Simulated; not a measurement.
# Ni3Al3Tb3, PBE: a self-consistent calculation at fixed positions

Program: an electronic-structure code (development build), plane waves with its own PAW datasets. The cell is strained, with displaced atoms. It was generated, and needn't be a real material.

## Input

Lengths are in Å, energies in eV and positions fractional. Keys for the starting density, mixing and convergence are left out.

```yaml
crystal:
  lattice:
    - [6.648963, -0.036193, -0.04113]
    - [-3.355825, 5.851578, -0.038694]
    - [-0.023697, -0.039423, 3.910857]
  atoms:
    - { symbol: Ni, position: [0.009541, 0.004679, 0.491972] }
    - { symbol: Al, position: [0.239119, 0.990836, 0.996337] }
    - { symbol: Al, position: [0.751881, 0.758462, 0.998735] }
    - { symbol: Al, position: [0.99287, 0.23999, 0.005813] }
    - { symbol: Ni, position: [0.333887, 0.65766, 0.012774] }
    - { symbol: Ni, position: [0.664487, 0.334825, 0.994028] }
    - { symbol: Tb, position: [0.54662, 0.00501, 0.502474] }
    - { symbol: Tb, position: [0.441628, 0.437901, 0.499404] }
    - { symbol: Tb, position: [0.993885, 0.550724, 0.49962] }
kpoints:
  mp_grid: { grid: [3, 3, 5], shift: [0.0, 0.5, 0.5] }
magnetization:
  spin_polarized: false
scf:
  occupations: { method: fermi_dirac }
  lower_state_search: "off"
hamiltonian:
  pseudopotentials: { kind: paw }
  xc: pbe
basis:
  ecutwfc: 420
```

## Result

- Free energy: -48952.0819 eV per cell, -5439.1202 eV per atom (its zero depends on the PAW datasets)
- Energy extrapolated to zero smearing: -48950.9498 eV per cell
- Valence electrons: 120
- k-points at the start of the run: 23
- Spin: not polarised

Electrons near each atom are the smooth valence density's integral over a sphere (radii in Å: Ni 1.38, Al 1.40, Tb 1.40). The spheres may overlap, only waves up to 11 Å⁻¹ are summed, and the values aren't ionic charges.

| Atom | Electrons |
|---|---|
| Ni 1 | 17.79 |
| Al 2 | 2.37 |
| Al 3 | 2.31 |
| Al 4 | 2.33 |
| Ni 5 | 17.83 |
| Ni 6 | 17.88 |
| Tb 7 | 17.07 |
| Tb 8 | 17.09 |
| Tb 9 | 17.07 |

Long-wave Fourier components of the smooth valence density, as its integral over the cell times exp(-iG·r), in electrons:

| h k l | d, Å | Re | Im |
|---|---|---|---|
| 0 1 0 | 5.832 | -13.0 | -2.40 |
| 1 -1 0 | 5.803 | -11.4 | -2.01 |
| 1 0 0 | 5.749 | -12.6 | -1.50 |
| 0 0 1 | 3.910 | -22.9 | -1.30 |
| 1 -2 0 | 3.373 | 28.1 | 13.1 |
| 1 1 0 | 3.340 | 27.3 | 14.1 |
| 2 -1 0 | 3.324 | 29.1 | -15.8 |
| 0 1 -1 | 3.279 | -18.9 | 1.39 |
| 1 0 -1 | 3.265 | -15.2 | 1.86 |
| 1 -1 -1 | 3.244 | -16.9 | 2.75 |
| 1 -1 1 | 3.242 | -13.9 | 1.43 |
| 0 1 1 | 3.218 | -16.1 | 1.20 |
| 1 0 1 | 3.202 | -18.2 | 0.61 |
| 0 2 0 | 2.916 | 29.8 | -0.79 |

This state isn't known to be the ground state.
